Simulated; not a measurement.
# GaY, LDA: a self-consistent calculation at fixed positions

Program: an electronic-structure code (development build), plane waves with its own PAW datasets. The cell is a crystal's, with a point defect. It was generated, and needn't be a real material.

## Input

Lengths are in Å, energies in eV and positions fractional. Keys for the starting density, mixing and convergence are left out.

```yaml
crystal:
  lattice:
    - [4.199178, -0.08358, 0.002468]
    - [-2.171972, 3.722641, -0.071345]
    - [0.002406, -0.078922, 4.093817]
  atoms:
    - { symbol: Ga, position: [0.339527, 0.669018, 0.505481] }
    - { symbol: "Y", position: [0.989137, 0.994632, 0.01003] }
kpoints:
  mp_grid: { grid: [5, 5, 5], shift: [0.5, 0.0, 0.5] }
magnetization:
  spin_polarized: false
scf:
  occupations: { method: gaussian, width: 0.1453 }
  lower_state_search: "off"
hamiltonian:
  pseudopotentials: { kind: paw }
  xc: lda
basis:
  ecutwfc: 420
```

## Result

- Free energy: -7452.5031 eV per cell, -3726.2515 eV per atom (its zero depends on the PAW datasets)
- Energy extrapolated to zero smearing: -7452.4868 eV per cell
- Valence electrons: 24
- k-points at the start of the run: 63
- Spin: not polarised

Electrons near each atom are the smooth valence density's integral over a sphere (radii in Å: Ga 1.40, Y 1.40). The spheres may overlap, only waves up to 11 Å⁻¹ are summed, and the values aren't ionic charges.

| Atom | Electrons |
|---|---|
| Ga 1 | 11.86 |
| Y 2 | 8.75 |

Long-wave Fourier components of the smooth valence density, as its integral over the cell times exp(-iG·r), in electrons:

| h k l | d, Å | Re | Im |
|---|---|---|---|
| 0 0 1 | 4.092 | -3.64 | -0.07 |
| 1 -1 0 | 3.708 | 1.58 | 9.10 |
| 0 1 0 | 3.677 | 1.47 | 9.01 |
| 1 0 0 | 3.584 | 0.89 | -7.98 |
| 0 1 -1 | 2.788 | 9.19 | -6.91 |
| 1 -1 1 | 2.775 | 8.59 | -7.79 |
| 1 -1 -1 | 2.722 | 8.92 | -6.82 |
| 1 0 -1 | 2.721 | 8.88 | 7.89 |
| 0 1 1 | 2.684 | 8.40 | -7.57 |
| 1 0 1 | 2.672 | 9.25 | 6.90 |
| 1 -2 0 | 2.154 | 10.7 | -0.07 |
| 2 -1 0 | 2.098 | 10.4 | -0.13 |
| 1 1 0 | 2.081 | 10.3 | -0.07 |
| 0 0 2 | 2.046 | 10.0 | -0.86 |

This state isn't known to be the ground state.
